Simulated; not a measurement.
# Ge2O8Cd2Li4, PBE: a self-consistent calculation at fixed positions

Program: an electronic-structure code (development build), plane waves with its own PAW datasets. The cell is strained, with displaced atoms. It was generated, and needn't be a real material.

## Input

Lengths are in Å, energies in eV and positions fractional. Keys for the starting density, mixing and convergence are left out.

```yaml
crystal:
  lattice:
    - [6.540854, 0.016689, 0.0116]
    - [0.013749, 5.405734, 0.00619]
    - [0.008962, 0.005805, 5.062242]
  atoms:
    - { symbol: Ge, position: [0.512973, 0.195336, 0.025932] }
    - { symbol: Ge, position: [0.982569, 0.835176, 0.491789] }
    - { symbol: O, position: [0.52081, 0.208481, 0.367225] }
    - { symbol: O, position: [0.011529, 0.811231, 0.876818] }
    - { symbol: O, position: [0.289175, 0.357957, 0.927288] }
    - { symbol: O, position: [0.201047, 0.662872, 0.361392] }
    - { symbol: O, position: [0.71714, 0.374391, 0.902566] }
    - { symbol: O, position: [0.76701, 0.653969, 0.396842] }
    - { symbol: Cd, position: [0.052702, 0.159127, 0.995413] }
    - { symbol: Cd, position: [0.51902, 0.81204, 0.49829] }
    - { symbol: Li, position: [0.259346, 0.32683, 0.50881] }
    - { symbol: Li, position: [0.205407, 0.641616, 0.008946] }
    - { symbol: Li, position: [0.750722, 0.306193, 0.541378] }
    - { symbol: Li, position: [0.762714, 0.664764, 0.02334] }
    - { symbol: O, position: [0.990064, 0.175174, 0.392365] }
    - { symbol: O, position: [0.478088, 0.889494, 0.905648] }
kpoints:
  mp_grid: { grid: [3, 4, 4], shift: [0.5, 0.0, 0.0] }
magnetization:
  spin_polarized: false
scf:
  occupations: { method: fermi_dirac }
  lower_state_search: "off"
hamiltonian:
  pseudopotentials: { kind: paw }
  xc: pbe
basis:
  ecutwfc: 420
```

## Result

- Free energy: -30462.0227 eV per cell, -1903.8764 eV per atom (its zero depends on the PAW datasets)
- Energy extrapolated to zero smearing: -30462.0227 eV per cell
- Valence electrons: 128
- k-points at the start of the run: 26
- Spin: not polarised

Electrons near each atom are the smooth valence density's integral over a sphere (radii in Å: Ge 1.40, O 0.95, Cd 1.40, Li 1.40). The spheres may overlap, only waves up to 11 Å⁻¹ are summed, and the values aren't ionic charges.

| Atom | Electrons |
|---|---|
| Ge 1 | 15.00 |
| Ge 2 | 14.03 |
| O 3 | 5.79 |
| O 4 | 5.73 |
| O 5 | 5.86 |
| O 6 | 5.69 |
| O 7 | 5.76 |
| O 8 | 5.80 |
| Cd 9 | 19.31 |
| Cd 10 | 19.09 |
| Li 11 | 3.39 |
| Li 12 | 5.22 |
| Li 13 | 4.18 |
| Li 14 | 4.18 |
| O 15 | 5.69 |
| O 16 | 5.71 |

Long-wave Fourier components of the smooth valence density, as the integral over the cell of the density times exp(-iG·r), in electrons:

| h k l | d, Å | Re | Im |
|---|---|---|---|
| 1 0 0 | 6.541 | -0.31 | -1.05 |
| 0 1 0 | 5.406 | 18.1 | -0.58 |
| 0 0 1 | 5.062 | 2.06 | -4.46 |
| 1 1 0 | 4.177 | -1.90 | -3.17 |
| 1 -1 0 | 4.156 | 7.84 | -0.60 |
| 1 0 1 | 4.010 | 5.30 | -9.68 |
| 1 0 -1 | 3.997 | 5.08 | -10.4 |
| 0 1 1 | 3.699 | -1.60 | -37.3 |
| 0 1 -1 | 3.691 | 1.53 | -38.7 |
| 2 0 0 | 3.270 | 38.2 | -13.5 |
| 1 1 1 | 3.228 | 5.80 | 1.14 |
| 1 1 -1 | 3.216 | -1.17 | -0.41 |
| 1 -1 1 | 3.213 | 3.63 | -6.68 |
| 1 -1 -1 | 3.212 | 4.29 | -8.61 |

This state isn't known to be the ground state.
